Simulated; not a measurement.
# Sb2Te2Se, HSE06: a self-consistent calculation at fixed positions

Program: an electronic-structure code (development build), plane waves with its own PAW datasets. The cell is a crystal's, with a point defect. It was generated, and needn't be a real material.

## Input

Lengths are in Å, energies in eV and positions fractional. Keys for the starting density, mixing and convergence are left out.

```yaml
crystal:
  lattice:
    - [4.083588, -0.025447, 0.054437]
    - [-2.063832, 3.643194, 0.034055]
    - [-1.921225, 1.389133, 9.721201]
  atoms:
    - { symbol: Sb, position: [0.603354, 0.434952, 0.795792] }
    - { symbol: Sb, position: [0.401132, 0.611287, 0.184744] }
    - { symbol: Te, position: [0.765305, 0.179785, 0.375569] }
    - { symbol: Te, position: [0.228078, 0.82356, 0.62655] }
    - { symbol: Se, position: [0.988557, 0.96406, 0.020174] }
kpoints:
  mp_grid: { grid: [3, 3, 1], shift: [0, 0, 0] }
magnetization:
  spin_polarized: false
scf:
  occupations: { method: fermi_dirac }
hamiltonian:
  pseudopotentials: { kind: paw }
  xc: hse06
basis:
  ecutwfc: 420
```

## Result

The hybrid ran on the mesh above. Its free energy and density were then corrected to a 5×5×2 mesh, by adding the change that a PBE run showed between the two meshes.

- Free energy: -32417.0928 eV per cell, -6483.4186 eV per atom (its zero depends on the PAW datasets)
- Valence electrons: 78
- k-points at the start of the run: 5
- Spin: not polarised

Electrons near each atom are the smooth valence density's integral over a sphere (radii in Å: Sb 1.40, Te 1.40, Se 1.40). The spheres may overlap, only waves up to 11 Å⁻¹ are summed, and the values aren't ionic charges.

| Atom | Electrons |
|---|---|
| Sb 1 | 12.93 |
| Sb 2 | 12.90 |
| Te 3 | 14.08 |
| Te 4 | 14.07 |
| Se 5 | 14.96 |

Long-wave Fourier components of the smooth valence density, as the integral over the cell of the density times exp(-iG·r), in electrons:

| h k l | d, Å | Re | Im |
|---|---|---|---|
| 0 0 1 | 9.721 | 3.59 | -1.26 |
| 0 0 2 | 4.861 | -4.89 | -5.48 |
| 0 1 0 | 3.586 | 4.22 | 5.00 |
| 0 1 1 | 3.550 | -4.26 | 1.18 |
| 1 -1 -1 | 3.548 | 1.68 | -1.21 |
| 1 0 0 | 3.530 | -1.56 | 1.14 |
| 1 -1 0 | 3.480 | 1.22 | -1.44 |
| 1 0 -1 | 3.408 | 0.65 | 1.47 |
| 0 0 3 | 3.240 | 9.01 | -7.52 |
| 1 0 1 | 3.234 | 8.27 | -1.21 |
| 0 1 -1 | 3.205 | 2.97 | 6.88 |
| 1 -1 -2 | 3.204 | 5.72 | 1.49 |
| 0 1 2 | 3.130 | 46.6 | -1.11 |
| 1 -1 1 | 3.059 | 46.7 | 0.79 |

This state isn't known to be the ground state.
